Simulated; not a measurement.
# O7SrNb2Li2, PBE: a self-consistent calculation at fixed positions

Program: an electronic-structure code (development build), plane waves with its own PAW datasets. The cell matches entry 7221012 of the Crystallography Open Database, at 1.035 times its volume per atom.

## Input

Lengths are in Å, energies in eV and positions fractional. Keys for the starting density, mixing and convergence are left out.

```yaml
crystal:
  lattice:
    - [-2.828863, 2.832605, 0.0]
    - [2.828863, 0.0, 9.108251]
    - [2.828863, 2.832605, 0.0]
  atoms:
    - { symbol: O, position: [0.2855, 0.571, 0.7145] }
    - { symbol: O, position: [0.7145, 0.429, 0.2855] }
    - { symbol: Sr, position: [0.0, 0.0, 0.0] }
    - { symbol: O, position: [0.5, 0.0, 0.5] }
    - { symbol: Nb, position: [0.38456, 0.76912, 0.61544] }
    - { symbol: Nb, position: [0.61544, 0.23088, 0.38456] }
    - { symbol: Li, position: [0.25, 0.5, 0.25] }
    - { symbol: Li, position: [0.75, 0.5, 0.75] }
    - { symbol: O, position: [0.1073, 0.2146, 0.3927] }
    - { symbol: O, position: [0.3927, 0.7854, 0.1073] }
    - { symbol: O, position: [0.8927, 0.7854, 0.6073] }
    - { symbol: O, position: [0.6073, 0.2146, 0.8927] }
kpoints:
  mp_grid: { grid: [5, 2, 5], shift: [0.0, 0.5, 0.0] }
magnetization:
  spin_polarized: false
scf:
  occupations: { method: fermi_dirac, width: 0.0384 }
  lower_state_search: "off"
hamiltonian:
  pseudopotentials: { kind: paw }
  xc: pbe
basis:
  ecutwfc: 420
```

## Result

- Free energy: -17044.9340 eV per cell, -1420.4112 eV per atom (its zero depends on the PAW datasets)
- Energy extrapolated to zero smearing: -17044.9340 eV per cell
- Valence electrons: 84
- k-points at the start of the run: 15
- Spin: not polarised

Electrons near each atom are the smooth valence density's integral over a sphere (radii in Å: O 0.95, Sr 1.40, Nb 1.40, Li 1.40). The spheres may overlap, only waves up to 11 Å⁻¹ are summed, and the values aren't ionic charges.

| Atom | Electrons |
|---|---|
| O 1 | 5.80 |
| O 2 | 5.80 |
| Sr 3 | 8.02 |
| O 4 | 5.72 |
| Nb 5 | 12.19 |
| Nb 6 | 12.19 |
| Li 7 | 3.03 |
| Li 8 | 3.03 |
| O 9 | 5.75 |
| O 10 | 5.75 |
| O 11 | 5.75 |
| O 12 | 5.75 |

Long-wave Fourier components of the smooth valence density, as the integral over the cell of the density times exp(-iG·r), in electrons:

| h k l | d, Å | Re | Im |
|---|---|---|---|
| 0 1 0 | 9.108 | 6.73 | 0.00 |
| 0 2 0 | 4.554 | -13.9 | 0.00 |
| 0 0 1 | 3.910 | -13.9 | 0.00 |
| 0 1 1 | 3.910 | -13.9 | 0.00 |
| 1 0 0 | 3.910 | -13.9 | 0.00 |
| 1 -1 0 | 3.910 | -13.9 | 0.00 |
| 0 1 -1 | 3.342 | 14.7 | 0.00 |
| 0 2 1 | 3.342 | 14.7 | 0.00 |
| 1 1 0 | 3.342 | 14.7 | 0.00 |
| 1 -2 0 | 3.342 | 14.7 | 0.00 |
| 0 3 0 | 3.036 | -12.5 | 0.00 |
| 1 0 1 | 2.833 | 8.88 | 0.00 |
| 1 -1 -1 | 2.829 | 8.86 | 0.00 |
| 1 1 1 | 2.705 | 1.86 | 0.00 |

This state isn't known to be the ground state.
